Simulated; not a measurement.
# SnHfPd2, a composed functional: a self-consistent calculation at fixed positions

Program: an electronic-structure code (development build), plane waves with its own PAW datasets. The cell is a known structure type with other elements put in, at an estimated volume. It was generated, and needn't be a real material.

## Input

Lengths are in Å, energies in eV and positions fractional. Keys for the starting density, mixing and convergence are left out.

```yaml
crystal:
  lattice:
    - [0.0, 3.330571, 3.330571]
    - [3.330571, 0.0, 3.330571]
    - [3.330571, 3.330571, 0.0]
  atoms:
    - { symbol: Sn, position: [0.5, 0.5, 0.5] }
    - { symbol: Hf, position: [0.0, 0.0, 0.0] }
    - { symbol: Pd, position: [0.25, 0.25, 0.25] }
    - { symbol: Pd, position: [0.75, 0.75, 0.75] }
kpoints:
  mp_grid: { grid: [3, 3, 3], shift: [0, 0, 0] }
magnetization:
  spin_polarized: false
scf:
  occupations: { method: fermi_dirac }
hamiltonian:
  pseudopotentials: { kind: paw }
  xc:
    exchange: pbe
    correlation: pbe
    exx: [{ coeff: 0.317, omega: 1.004 }, { coeff: 0.073 }]
basis:
  ecutwfc: 420
```

## Result

The hybrid ran on the mesh above. Its free energy and density were then corrected to a 5×5×5 mesh, by adding the change that a PBE run showed between the two meshes.

- Free energy: -35704.5668 eV per cell, -8926.1417 eV per atom (its zero depends on the PAW datasets)
- Valence electrons: 76
- k-points at the start of the run: 4
- Spin: not polarised

Electrons near each atom are the smooth valence density's integral over a sphere (radii in Å: Sn 1.40, Hf 1.40, Pd 1.40). The spheres may overlap, only waves up to 11 Å⁻¹ are summed, and the values aren't ionic charges.

| Atom | Electrons |
|---|---|
| Sn 1 | 12.31 |
| Hf 2 | 23.80 |
| Pd 3 | 17.43 |
| Pd 4 | 17.43 |

Long-wave Fourier components of the smooth valence density, as its integral over the cell times exp(-iG·r), in electrons:

| h k l | d, Å | Re | Im |
|---|---|---|---|
| 1 1 1 | 3.846 | 10.1 | 0.00 |
| 0 0 1 | 3.846 | 10.1 | 0.00 |
| 0 1 0 | 3.846 | 10.1 | 0.00 |
| 1 0 0 | 3.846 | 10.1 | 0.00 |
| 0 1 1 | 3.331 | 2.03 | 0.00 |
| 1 0 1 | 3.331 | 2.03 | 0.00 |
| 1 1 0 | 3.331 | 2.03 | 0.00 |
| 1 1 2 | 2.355 | 39.1 | 0.00 |
| 1 -1 0 | 2.355 | 39.1 | 0.00 |
| 0 1 -1 | 2.355 | 39.1 | 0.00 |
| 1 0 -1 | 2.355 | 39.1 | 0.00 |
| 1 2 1 | 2.355 | 39.1 | 0.00 |
| 2 1 1 | 2.355 | 39.1 | 0.00 |
| 1 2 2 | 2.008 | 6.93 | 0.00 |

This state isn't known to be the ground state.
